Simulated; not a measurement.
# S6P2Hg2, PBE: a self-consistent calculation at fixed positions

Program: an electronic-structure code (development build), plane waves with its own PAW datasets. The cell matches entry 1537461 of the Crystallography Open Database, at 0.983 times its volume per atom.

## Input

Lengths are in Å, energies in eV and positions fractional. Keys for the starting density, mixing and convergence are left out.

```yaml
crystal:
  lattice:
    - [6.216207, 0.0, 0.0]
    - [-3.032747, 5.43759, 0.0]
    - [-1.916067, -1.946234, 6.537656]
  atoms:
    - { symbol: S, position: [0.0761, 0.3345, 0.1901] }
    - { symbol: S, position: [0.9239, 0.6655, 0.8099] }
    - { symbol: S, position: [0.2883, 0.2543, 0.7368] }
    - { symbol: S, position: [0.7117, 0.7457, 0.2632] }
    - { symbol: S, position: [0.5024, 0.1401, 0.2804] }
    - { symbol: S, position: [0.4976, 0.8599, 0.7196] }
    - { symbol: P, position: [0.4546, 0.4375, 0.3312] }
    - { symbol: P, position: [0.5454, 0.5625, 0.6688] }
    - { symbol: Hg, position: [0.8822, 0.2511, 0.661] }
    - { symbol: Hg, position: [0.1178, 0.7489, 0.339] }
kpoints:
  mp_grid: { grid: [4, 4, 3], shift: [0.0, 0.0, 0.0] }
magnetization:
  spin_polarized: false
scf:
  occupations: { method: fermi_dirac, width: 0.0209 }
  lower_state_search: "off"
hamiltonian:
  pseudopotentials: { kind: paw }
  xc: pbe
basis:
  ecutwfc: 420
```

## Result

- Free energy: -34552.3362 eV per cell, -3455.2336 eV per atom (its zero depends on the PAW datasets)
- Energy extrapolated to zero smearing: -34552.3362 eV per cell
- Valence electrons: 86
- k-points at the start of the run: 26
- Spin: not polarised

Electrons near each atom are the smooth valence density's integral over a sphere (radii in Å: S 1.32, P 1.39, Hg 1.40). The spheres may overlap, only waves up to 11 Å⁻¹ are summed, and the values aren't ionic charges.

| Atom | Electrons |
|---|---|
| S 1 | 5.44 |
| S 2 | 5.44 |
| S 3 | 5.47 |
| S 4 | 5.47 |
| S 5 | 5.43 |
| S 6 | 5.43 |
| P 7 | 5.54 |
| P 8 | 5.54 |
| Hg 9 | 18.57 |
| Hg 10 | 18.57 |

Long-wave Fourier components of the smooth valence density, as the integral over the cell of the density times exp(-iG·r), in electrons:

| h k l | d, Å | Re | Im |
|---|---|---|---|
| 0 0 1 | 6.538 | -21.8 | 0.00 |
| 1 -1 0 | 5.337 | -13.4 | 0.00 |
| 0 1 0 | 5.212 | -5.66 | 0.00 |
| 1 0 0 | 5.039 | 15.0 | 0.00 |
| 1 0 -1 | 4.988 | 10.5 | 0.00 |
| 0 1 -1 | 4.796 | -20.3 | 0.00 |
| 1 -1 -1 | 4.357 | 25.5 | 0.00 |
| 1 -1 1 | 3.942 | -7.73 | 0.00 |
| 0 1 1 | 3.605 | 18.7 | 0.00 |
| 1 0 1 | 3.422 | -18.7 | 0.00 |
| 1 0 -2 | 3.375 | -18.1 | 0.00 |
| 0 0 2 | 3.269 | -29.1 | 0.00 |
| 0 1 -2 | 3.212 | 25.9 | 0.00 |
| 1 1 -1 | 3.141 | -29.6 | 0.00 |

This state isn't known to be the ground state.
